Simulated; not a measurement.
# Mn3ZnN, r2SCAN: a self-consistent calculation at fixed positions

Program: an electronic-structure code (development build), plane waves with its own PAW datasets. The cell is disordered. It was generated, and needn't be a real material.

## Input

Lengths are in Å, energies in eV and positions fractional. Keys for the starting density, mixing and convergence are left out.

```yaml
crystal:
  lattice:
    - [5.087064, 0.318231, -0.163752]
    - [0.727264, 3.779009, -0.961874]
    - [-0.120024, -0.417943, 3.64685]
  atoms:
    - { symbol: Mn, position: [0.260498, 0.120151, 0.116885] }
    - { symbol: Mn, position: [0.592297, 0.503102, 0.089852] }
    - { symbol: Mn, position: [0.849524, 0.068921, 0.447439] }
    - { symbol: Zn, position: [0.094233, 0.560681, 0.76875] }
    - { symbol: "N", position: [0.68828, 0.743745, 0.693152] }
kpoints:
  mp_grid: { grid: [4, 5, 5], shift: [0.0, 0.0, 0.0] }
magnetization:
  spin_polarized: false
scf:
  occupations: { method: fermi_dirac, width: 0.0596 }
  lower_state_search: "off"
hamiltonian:
  pseudopotentials: { kind: paw }
  xc: r2scan
basis:
  ecutwfc: 500
```

## Result

- Free energy: -15415.7215 eV per cell, -3083.1443 eV per atom (its zero depends on the PAW datasets)
- Energy extrapolated to zero smearing: -15415.6756 eV per cell
- Valence electrons: 62
- k-points at the start of the run: 51
- Spin: not polarised

Electrons near each atom are the smooth valence density's integral over a sphere (radii in Å: Mn 1.40, Zn 1.40, N 1.02). The spheres may overlap, only waves up to 11 Å⁻¹ are summed, and the values aren't ionic charges.

| Atom | Electrons |
|---|---|
| Mn 1 | 14.41 |
| Mn 2 | 14.49 |
| Mn 3 | 14.45 |
| Zn 4 | 11.72 |
| N 5 | 4.66 |

Long-wave Fourier components of the smooth valence density, as its integral over the cell times exp(-iG·r), in electrons:

| h k l | d, Å | Re | Im |
|---|---|---|---|
| 1 0 0 | 4.937 | 2.87 | 2.78 |
| 0 1 0 | 3.599 | -1.40 | -5.27 |
| 0 0 1 | 3.433 | 6.95 | -4.72 |
| 1 1 0 | 3.313 | 2.43 | -2.48 |
| 0 1 -1 | 3.078 | -0.63 | 8.81 |
| 1 1 -1 | 2.867 | 5.30 | -3.56 |
| 1 0 1 | 2.844 | -11.3 | -3.37 |
| 1 0 -1 | 2.793 | -12.4 | -20.5 |
| 1 -1 0 | 2.623 | 11.0 | -0.26 |
| 2 0 0 | 2.468 | -7.37 | -7.41 |
| 1 -1 1 | 2.415 | 0.48 | -30.6 |
| 2 1 0 | 2.312 | -5.85 | 28.4 |
| 0 1 1 | 2.139 | -19.3 | -9.44 |
| 2 1 -1 | 2.132 | -13.0 | -1.53 |

This state isn't known to be the ground state.
